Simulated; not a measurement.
# Au4Ca8, PBE: a self-consistent calculation at fixed positions

Program: an electronic-structure code (development build), plane waves with its own PAW datasets. The cell is disordered. It was generated, and needn't be a real material.

## Input

Lengths are in Å, energies in eV and positions fractional. Keys for the starting density, mixing and convergence are left out.

```yaml
crystal:
  lattice:
    - [7.768106, 0.928935, 0.174733]
    - [-0.30094, 7.024379, 0.235741]
    - [0.045913, -0.60332, 6.093534]
  atoms:
    - { symbol: Au, position: [0.972606, 0.821593, 0.930977] }
    - { symbol: Au, position: [0.1516, 0.330011, 0.093979] }
    - { symbol: Au, position: [0.710704, 0.58803, 0.250861] }
    - { symbol: Au, position: [0.78789, 0.957424, 0.593379] }
    - { symbol: Ca, position: [0.078791, 0.71511, 0.372987] }
    - { symbol: Ca, position: [0.401889, 0.415723, 0.440401] }
    - { symbol: Ca, position: [0.508569, 0.362015, 0.932984] }
    - { symbol: Ca, position: [0.844335, 0.483992, 0.684048] }
    - { symbol: Ca, position: [0.821373, 0.168375, 0.192321] }
    - { symbol: Ca, position: [0.125156, 0.123135, 0.656237] }
    - { symbol: Ca, position: [0.354082, 0.796727, 0.889994] }
    - { symbol: Ca, position: [0.450267, 0.907433, 0.389619] }
kpoints:
  mp_grid: { grid: [3, 3, 3], shift: [0.0, 0.5, 0.0] }
magnetization:
  spin_polarized: false
scf:
  occupations: { method: fermi_dirac }
  lower_state_search: "off"
hamiltonian:
  pseudopotentials: { kind: paw }
  xc: pbe
basis:
  ecutwfc: 420
```

## Result

- Free energy: -67134.3921 eV per cell, -5594.5327 eV per atom (its zero depends on the PAW datasets)
- Energy extrapolated to zero smearing: -67134.2385 eV per cell
- Valence electrons: 156
- k-points at the start of the run: 14
- Spin: not polarised

Electrons near each atom are the smooth valence density's integral over a sphere (radii in Å: Au 1.40, Ca 1.40). The spheres may overlap, only waves up to 11 Å⁻¹ are summed, and the values aren't ionic charges.

| Atom | Electrons |
|---|---|
| Au 1 | 17.86 |
| Au 2 | 17.79 |
| Au 3 | 17.82 |
| Au 4 | 17.83 |
| Ca 5 | 8.52 |
| Ca 6 | 8.53 |
| Ca 7 | 8.53 |
| Ca 8 | 8.45 |
| Ca 9 | 8.48 |
| Ca 10 | 8.54 |
| Ca 11 | 8.45 |
| Ca 12 | 8.52 |

Long-wave Fourier components of the smooth valence density, as its integral over the cell times exp(-iG·r), in electrons:

| h k l | d, Å | Re | Im |
|---|---|---|---|
| 1 0 0 | 7.800 | 20.4 | 13.2 |
| 0 1 0 | 6.998 | -2.27 | 10.2 |
| 0 0 1 | 6.109 | 4.13 | -8.73 |
| 1 1 0 | 5.424 | -2.18 | 8.13 |
| 1 -1 0 | 5.018 | 26.3 | -1.99 |
| 1 0 1 | 4.864 | 13.0 | -5.43 |
| 0 1 -1 | 4.763 | -7.23 | -27.5 |
| 1 0 -1 | 4.756 | 9.54 | -22.5 |
| 0 1 1 | 4.457 | -15.7 | 15.7 |
| 1 1 -1 | 4.130 | 14.3 | -9.71 |
| 1 -1 1 | 4.003 | 7.96 | -6.20 |
| 1 1 1 | 3.986 | -9.26 | 8.85 |
| 2 0 0 | 3.900 | -6.87 | 6.25 |
| 1 -1 -1 | 3.763 | 0.68 | -8.66 |

This state isn't known to be the ground state.
